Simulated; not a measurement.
# Te4Pd4Sn4, PBEsol: a self-consistent calculation at fixed positions

Program: an electronic-structure code (development build), plane waves with its own PAW datasets. The cell is a known structure type with other elements put in, at an estimated volume. It was generated, and needn't be a real material.

## Input

Lengths are in Å, energies in eV and positions fractional. Keys for the starting density, mixing and convergence are left out.

```yaml
crystal:
  lattice:
    - [7.486035, 0.0, 0.0]
    - [0.0, 4.686909, 0.0]
    - [0.0, 0.0, 7.990779]
  atoms:
    - { symbol: Te, position: [0.0, 0.25, 0.7] }
    - { symbol: Te, position: [0.5, 0.75, 0.2] }
    - { symbol: Te, position: [0.5, 0.25, 0.8] }
    - { symbol: Te, position: [0.0, 0.75, 0.3] }
    - { symbol: Pd, position: [0.199, 0.25, 0.09] }
    - { symbol: Pd, position: [0.301, 0.75, 0.59] }
    - { symbol: Pd, position: [0.699, 0.25, 0.41] }
    - { symbol: Pd, position: [0.801, 0.75, 0.91] }
    - { symbol: Sn, position: [0.301, 0.25, 0.41] }
    - { symbol: Sn, position: [0.199, 0.75, 0.91] }
    - { symbol: Sn, position: [0.801, 0.25, 0.09] }
    - { symbol: Sn, position: [0.699, 0.75, 0.59] }
kpoints:
  mp_grid: { grid: [3, 4, 3], shift: [0.0, 0.5, 0.0] }
magnetization:
  spin_polarized: false
scf:
  occupations: { method: fermi_dirac }
  lower_state_search: "off"
hamiltonian:
  pseudopotentials: { kind: paw }
  xc: pbesol
basis:
  ecutwfc: 420
```

## Result

- Free energy: -79032.4659 eV per cell, -6586.0388 eV per atom (its zero depends on the PAW datasets)
- Energy extrapolated to zero smearing: -79032.3526 eV per cell
- Valence electrons: 192
- k-points at the start of the run: 8
- Spin: not polarised

Electrons near each atom are the smooth valence density's integral over a sphere (radii in Å: Te 1.40, Pd 1.40, Sn 1.40). The spheres may overlap, only waves up to 11 Å⁻¹ are summed, and the values aren't ionic charges.

| Atom | Electrons |
|---|---|
| Te 1 | 13.95 |
| Te 2 | 13.95 |
| Te 3 | 13.95 |
| Te 4 | 13.95 |
| Pd 5 | 17.23 |
| Pd 6 | 17.23 |
| Pd 7 | 17.23 |
| Pd 8 | 17.23 |
| Sn 9 | 12.21 |
| Sn 10 | 12.21 |
| Sn 11 | 12.21 |
| Sn 12 | 12.21 |

Long-wave Fourier components of the smooth valence density, as its integral over the cell times exp(-iG·r), in electrons:

| h k l | d, Å | Re | Im |
|---|---|---|---|
| 1 0 1 | 5.463 | 12.5 | 0.00 |
| 1 0 -1 | 5.463 | 12.5 | 0.00 |
| 0 1 1 | 4.043 | -7.47 | 0.00 |
| 0 1 -1 | 4.043 | 7.47 | 0.00 |
| 0 0 2 | 3.995 | 3.44 | 0.00 |
| 2 0 0 | 3.743 | -29.8 | 0.00 |
| 1 1 1 | 3.557 | -12.4 | 0.00 |
| 1 1 -1 | 3.557 | -12.4 | 0.00 |
| 1 -1 1 | 3.557 | 12.4 | 0.00 |
| 1 -1 -1 | 3.557 | 12.4 | 0.00 |
| 1 0 2 | 3.525 | -13.3 | 0.00 |
| 1 0 -2 | 3.525 | 13.3 | 0.00 |
| 2 0 1 | 3.390 | -4.86 | 0.00 |
| 2 0 -1 | 3.390 | 4.86 | 0.00 |

This state isn't known to be the ground state.
